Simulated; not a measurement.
# Pb4Br8, a composed functional: a self-consistent calculation at fixed positions

Program: an electronic-structure code (development build), plane waves with its own PAW datasets. The cell is a slab in vacuum. It was generated, and needn't be a real material.

## Input

Lengths are in Å, energies in eV and positions fractional. Keys for the starting density, mixing and convergence are left out.

```yaml
crystal:
  lattice:
    - [9.512598, 0.0, 0.0]
    - [0.024757, 8.162801, 0.0]
    - [0.0, 0.0, 14.439747]
  atoms:
    - { symbol: Pb, position: [0.077565, 0.222265, 0.059592] }
    - { symbol: Pb, position: [0.873852, 0.755918, 0.242132] }
    - { symbol: Pb, position: [0.574109, 0.23447, 0.238558] }
    - { symbol: Pb, position: [0.419493, 0.771502, 0.091333] }
    - { symbol: Br, position: [0.077814, 0.825616, 0.084235] }
    - { symbol: Br, position: [0.914547, 0.128565, 0.26995] }
    - { symbol: Br, position: [0.562506, 0.616935, 0.231478] }
    - { symbol: Br, position: [0.434967, 0.369201, 0.072738] }
    - { symbol: Br, position: [0.809377, 0.495148, 0.08625] }
    - { symbol: Br, position: [0.141374, 0.522133, 0.221477] }
    - { symbol: Br, position: [0.298103, 0.063961, 0.252977] }
    - { symbol: Br, position: [0.671301, 0.971593, 0.084958] }
kpoints:
  mp_grid: { grid: [2, 3, 1], shift: [0.0, 0.0, 0.0] }
magnetization:
  spin_polarized: false
scf:
  occupations: { method: gaussian, width: 0.2525 }
  lower_state_search: "off"
hamiltonian:
  pseudopotentials: { kind: paw }
  xc: { exchange: r2scan, correlation: pbe }
basis:
  ecutwfc: 500
```

## Result

- Free energy: -70024.0372 eV per cell, -5835.3364 eV per atom (its zero depends on the PAW datasets)
- Energy extrapolated to zero smearing: -70024.0372 eV per cell
- Valence electrons: 112
- k-points at the start of the run: 4
- Spin: not polarised

Electrons near each atom are the smooth valence density's integral over a sphere (radii in Å: Pb 1.40, Br 1.40). The spheres may overlap, only waves up to 11 Å⁻¹ are summed, and the values aren't ionic charges.

| Atom | Electrons |
|---|---|
| Pb 1 | 11.59 |
| Pb 2 | 11.68 |
| Pb 3 | 11.69 |
| Pb 4 | 11.72 |
| Br 5 | 6.06 |
| Br 6 | 6.05 |
| Br 7 | 6.14 |
| Br 8 | 6.07 |
| Br 9 | 6.05 |
| Br 10 | 6.05 |
| Br 11 | 6.04 |
| Br 12 | 6.07 |

Long-wave Fourier components of the smooth valence density, as the integral over the cell of the density times exp(-iG·r), in electrons:

| h k l | d, Å | Re | Im |
|---|---|---|---|
| 0 0 1 | 14.440 | 50.0 | -79.5 |
| 1 0 0 | 9.513 | -1.46 | 3.32 |
| 0 1 0 | 8.163 | 3.09 | 0.13 |
| 1 0 1 | 7.944 | 5.78 | -2.62 |
| 1 0 -1 | 7.944 | -7.70 | -7.69 |
| 0 0 2 | 7.220 | -21.5 | -45.0 |
| 0 1 1 | 7.106 | 1.11 | -0.59 |
| 0 1 -1 | 7.106 | -1.82 | 3.57 |
| 1 1 0 | 6.204 | -0.67 | -0.81 |
| 1 -1 0 | 6.185 | 6.60 | -1.48 |
| 1 0 2 | 5.751 | -0.73 | -7.89 |
| 1 0 -2 | 5.751 | 6.52 | -16.3 |
| 1 1 1 | 5.700 | 6.55 | -8.84 |
| 1 1 -1 | 5.700 | -6.01 | -11.0 |

This state isn't known to be the ground state.
